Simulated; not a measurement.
# Fe4C4O12, PBE +U: a self-consistent calculation at fixed positions

Program: an electronic-structure code (development build), plane waves with its own PAW datasets. The cell matches entry 9016562 of the Crystallography Open Database, at 0.960 times its volume per atom.

## Input

Lengths are in Å, energies in eV and positions fractional. Keys for the starting density, mixing and convergence are left out.

```yaml
crystal:
  lattice:
    - [0.0, 2.48804912, 8.38603948]
    - [-2.15471885, -1.24403443, 8.38603948]
    - [2.15471885, -1.24403443, 8.38603948]
  atoms:
    - { symbol: Fe, position: [0.0, 0.0, 0.0] }
    - { symbol: Fe, position: [0.5, 0.5, 0.5] }
    - { symbol: Fe, position: [0.25, 0.25, 0.25] }
    - { symbol: Fe, position: [0.75, 0.75, 0.75] }
    - { symbol: C, position: [0.125, 0.125, 0.125] }
    - { symbol: C, position: [0.625, 0.625, 0.625] }
    - { symbol: C, position: [0.375, 0.375, 0.375] }
    - { symbol: C, position: [0.875, 0.875, 0.875] }
    - { symbol: O, position: [0.125, 0.8375, 0.4125] }
    - { symbol: O, position: [0.625, 0.3375, 0.9125] }
    - { symbol: O, position: [0.4125, 0.125, 0.8375] }
    - { symbol: O, position: [0.9125, 0.625, 0.3375] }
    - { symbol: O, position: [0.3375, 0.9125, 0.625] }
    - { symbol: O, position: [0.8375, 0.4125, 0.125] }
    - { symbol: O, position: [0.375, 0.6625, 0.0875] }
    - { symbol: O, position: [0.875, 0.1625, 0.5875] }
    - { symbol: O, position: [0.0875, 0.375, 0.6625] }
    - { symbol: O, position: [0.5875, 0.875, 0.1625] }
    - { symbol: O, position: [0.1625, 0.5875, 0.875] }
    - { symbol: O, position: [0.6625, 0.0875, 0.375] }
kpoints:
  mp_grid: { grid: [5, 5, 5], shift: [0.5, 0.5, 0.5] }
magnetization:
  spin_polarized: false
scf:
  occupations: { method: fermi_dirac }
hamiltonian:
  pseudopotentials: { kind: paw }
  xc: pbe
  hubbard:
    projectors: all-electron-ortho-atomic
    sites: [{ species: Fe, l: d, u_eff: 5.89 }]
basis:
  ecutwfc: 420
```

## Result

- Free energy: -25710.3419 eV per cell, -1285.5171 eV per atom (its zero depends on the PAW datasets)
- Energy extrapolated to zero smearing: -25710.3419 eV per cell
- Valence electrons: 152
- k-points at the start of the run: 19
- Spin: not polarised

Electrons near each atom are the smooth valence density's integral over a sphere (radii in Å: Fe 1.40, C 1.06, O 0.95). The spheres may overlap, only waves up to 11 Å⁻¹ are summed, and the values aren't ionic charges.

| Atom | Electrons |
|---|---|
| Fe 1 | 17.62 |
| Fe 2 | 17.62 |
| Fe 3 | 17.62 |
| Fe 4 | 17.62 |
| C 5 | 6.61 |
| C 6 | 6.61 |
| C 7 | 6.61 |
| C 8 | 6.61 |
| O 9 | 6.21 |
| O 10 | 6.21 |
| O 11 | 6.21 |
| O 12 | 6.21 |
| O 13 | 6.21 |
| O 14 | 6.21 |
| O 15 | 6.21 |
| O 16 | 6.21 |
| O 17 | 6.21 |
| O 18 | 6.21 |
| O 19 | 6.21 |
| O 20 | 6.21 |

Eigenvalues of the Hubbard occupation matrices (for one spin):

- Fe 1 3d: 0.18 0.18 0.98 0.98 0.98
- Fe 2 3d: 0.18 0.18 0.98 0.98 0.98
- Fe 3 3d: 0.18 0.18 0.98 0.98 0.98
- Fe 4 3d: 0.18 0.18 0.98 0.98 0.98

Long-wave Fourier components of the smooth valence density, as its integral over the cell times exp(-iG·r), in electrons:

| h k l | d, Å | Re | Im |
|---|---|---|---|
| 2 1 1 | 3.210 | 28.9 | 0.00 |
| 1 1 2 | 3.210 | 28.9 | 0.00 |
| 1 2 1 | 3.210 | 28.9 | 0.00 |
| 3 2 3 | 2.405 | 53.9 | 0.00 |
| 3 3 2 | 2.405 | 53.9 | 0.00 |
| 2 3 3 | 2.405 | 53.9 | 0.00 |
| 0 1 -1 | 2.155 | 23.2 | 0.00 |
| 1 0 -1 | 2.155 | 23.2 | 0.00 |
| 1 -1 0 | 2.155 | 23.2 | 0.00 |
| 4 4 4 | 2.096 | -8.69 | 0.00 |
| 3 2 1 | 1.917 | -27.7 | 0.00 |
| 3 1 2 | 1.917 | 27.7 | 0.00 |
| 2 1 3 | 1.917 | -27.7 | 0.00 |
| 2 3 1 | 1.917 | 27.7 | 0.00 |

This state isn't known to be the ground state.
